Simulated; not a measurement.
# Y2Cd2Cs2S7Se, a composed functional: a self-consistent calculation at fixed positions

Program: an electronic-structure code (development build), plane waves with its own PAW datasets. The cell is a crystal's, with a point defect. It was generated, and needn't be a real material.

## Input

Lengths are in Å, energies in eV and positions fractional. Keys for the starting density, mixing and convergence are left out.

```yaml
crystal:
  lattice:
    - [6.627564, -0.058682, -0.023827]
    - [-0.060627, 6.810764, -0.014447]
    - [-2.78454, 0.006576, 8.147823]
  atoms:
    - { symbol: "Y", position: [0.223255, 0.468081, 0.561764] }
    - { symbol: "Y", position: [0.750019, 0.990982, 0.439675] }
    - { symbol: Cd, position: [0.780869, 0.517741, 0.667658] }
    - { symbol: Cd, position: [0.222565, 0.031779, 0.327501] }
    - { symbol: Cs, position: [0.287791, 0.51937, 0.066671] }
    - { symbol: Cs, position: [0.738261, 0.018436, 0.934166] }
    - { symbol: S, position: [0.544597, 0.534059, 0.82803] }
    - { symbol: S, position: [0.419064, 0.025526, 0.151542] }
    - { symbol: S, position: [0.034659, 0.757668, 0.72268] }
    - { symbol: S, position: [0.967492, 0.258528, 0.272629] }
    - { symbol: Se, position: [0.995535, 0.243498, 0.702996] }
    - { symbol: S, position: [0.015272, 0.742626, 0.297811] }
    - { symbol: S, position: [0.556154, 0.569436, 0.406857] }
    - { symbol: S, position: [0.420668, 0.091698, 0.577794] }
kpoints:
  mp_grid: { grid: [3, 3, 3], shift: [0.0, 0.0, 0.0] }
magnetization:
  spin_polarized: false
scf:
  occupations: { method: methfessel_paxton, width: 0.1957 }
  lower_state_search: "off"
hamiltonian:
  pseudopotentials: { kind: paw }
  xc: { exchange: pbe, correlation: vwn5 }
total_charge: 2
basis:
  ecutwfc: 420
```

## Result

- Free energy: -47836.3791 eV per cell, -3416.8842 eV per atom (its zero depends on the PAW datasets)
- Energy extrapolated to zero smearing: -47836.3739 eV per cell
- Valence electrons: 136
- k-points at the start of the run: 14
- Spin: not polarised

Electrons near each atom are the smooth valence density's integral over a sphere (radii in Å: Y 1.40, Cd 1.40, Cs 1.40, S 1.32, Se 1.40). The spheres may overlap, only waves up to 11 Å⁻¹ are summed, and the values aren't ionic charges.

| Atom | Electrons |
|---|---|
| Y 1 | 8.80 |
| Y 2 | 8.67 |
| Cd 3 | 19.24 |
| Cd 4 | 19.37 |
| Cs 5 | 6.71 |
| Cs 6 | 6.70 |
| S 7 | 5.24 |
| S 8 | 5.26 |
| S 9 | 5.27 |
| S 10 | 5.31 |
| Se 11 | 15.14 |
| S 12 | 5.20 |
| S 13 | 5.27 |
| S 14 | 5.41 |

Long-wave Fourier components of the smooth valence density, as its integral over the cell times exp(-iG·r), in electrons:

| h k l | d, Å | Re | Im |
|---|---|---|---|
| 0 0 1 | 8.138 | -33.1 | 8.92 |
| 0 1 0 | 6.810 | -0.09 | -12.7 |
| 1 0 0 | 6.263 | 16.8 | -1.68 |
| 1 0 -1 | 6.001 | 18.8 | -10.5 |
| 0 1 -1 | 5.234 | -5.11 | 38.1 |
| 0 1 1 | 5.211 | 7.01 | -28.2 |
| 1 -1 0 | 4.652 | 5.81 | -3.29 |
| 1 1 0 | 4.569 | -5.01 | -22.6 |
| 1 -1 -1 | 4.534 | 3.51 | 12.9 |
| 1 1 -1 | 4.471 | 1.01 | 15.8 |
| 1 0 1 | 4.327 | -35.6 | 9.20 |
| 1 0 -2 | 4.074 | -28.4 | 6.82 |
| 0 0 2 | 4.069 | -21.5 | -5.94 |
| 1 -1 1 | 3.677 | -11.4 | 5.58 |

This state isn't known to be the ground state.
